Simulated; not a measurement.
# SiLa, PBE: a self-consistent calculation at fixed positions

Program: an electronic-structure code (development build), plane waves with its own PAW datasets. The cell is a known structure type with other elements put in, then strained and with its atoms displaced. It was generated, and needn't be a real material.

## Input

Lengths are in Å, energies in eV and positions fractional. Keys for the starting density, mixing and convergence are left out.

```yaml
crystal:
  lattice:
    - [0.174518, 2.724472, 2.910251]
    - [2.95353, 0.094631, 2.990138]
    - [3.077285, 2.928113, -0.029124]
  atoms:
    - { symbol: Si, position: [0.000641, 0.02477, 0.927451] }
    - { symbol: La, position: [0.466981, 0.459619, 0.557291] }
kpoints:
  mp_grid: { grid: [6, 6, 5], shift: [0.0, 0.5, 0.0] }
magnetization:
  spin_polarized: false
scf:
  occupations: { method: fermi_dirac, width: 0.0141 }
  lower_state_search: "off"
hamiltonian:
  pseudopotentials: { kind: paw }
  xc: pbe
basis:
  ecutwfc: 420
```

## Result

- Free energy: -6885.4344 eV per cell, -3442.7172 eV per atom (its zero depends on the PAW datasets)
- Energy extrapolated to zero smearing: -6885.4333 eV per cell
- Valence electrons: 15
- k-points at the start of the run: 90
- Spin: not polarised

Electrons near each atom are the smooth valence density's integral over a sphere (radii in Å: Si 1.40, La 1.40). The spheres may overlap, only waves up to 11 Å⁻¹ are summed, and the values aren't ionic charges.

| Atom | Electrons |
|---|---|
| Si 1 | 3.52 |
| La 2 | 8.49 |

Long-wave Fourier components of the smooth valence density, as its integral over the cell times exp(-iG·r), in electrons:

| h k l | d, Å | Re | Im |
|---|---|---|---|
| 0 0 1 | 3.474 | -3.30 | 2.55 |
| 1 1 1 | 3.424 | -3.43 | -0.01 |
| 0 1 0 | 3.271 | -3.09 | -1.41 |
| 1 0 0 | 3.152 | -3.00 | -0.88 |
| 1 1 0 | 2.963 | 4.54 | 1.51 |
| 0 1 1 | 2.916 | 4.74 | -0.06 |
| 1 0 1 | 2.766 | 4.11 | -0.03 |
| 1 1 2 | 2.121 | 1.72 | -0.37 |
| 1 2 1 | 2.099 | 1.66 | 0.61 |
| 0 1 -1 | 2.063 | 1.30 | 0.86 |
| 1 0 -1 | 2.057 | 1.37 | 0.81 |
| 2 1 1 | 1.983 | 1.28 | 0.43 |
| 1 -1 0 | 1.909 | 1.10 | -0.06 |
| 1 2 2 | 1.810 | -1.02 | -0.07 |

This state isn't known to be the ground state.
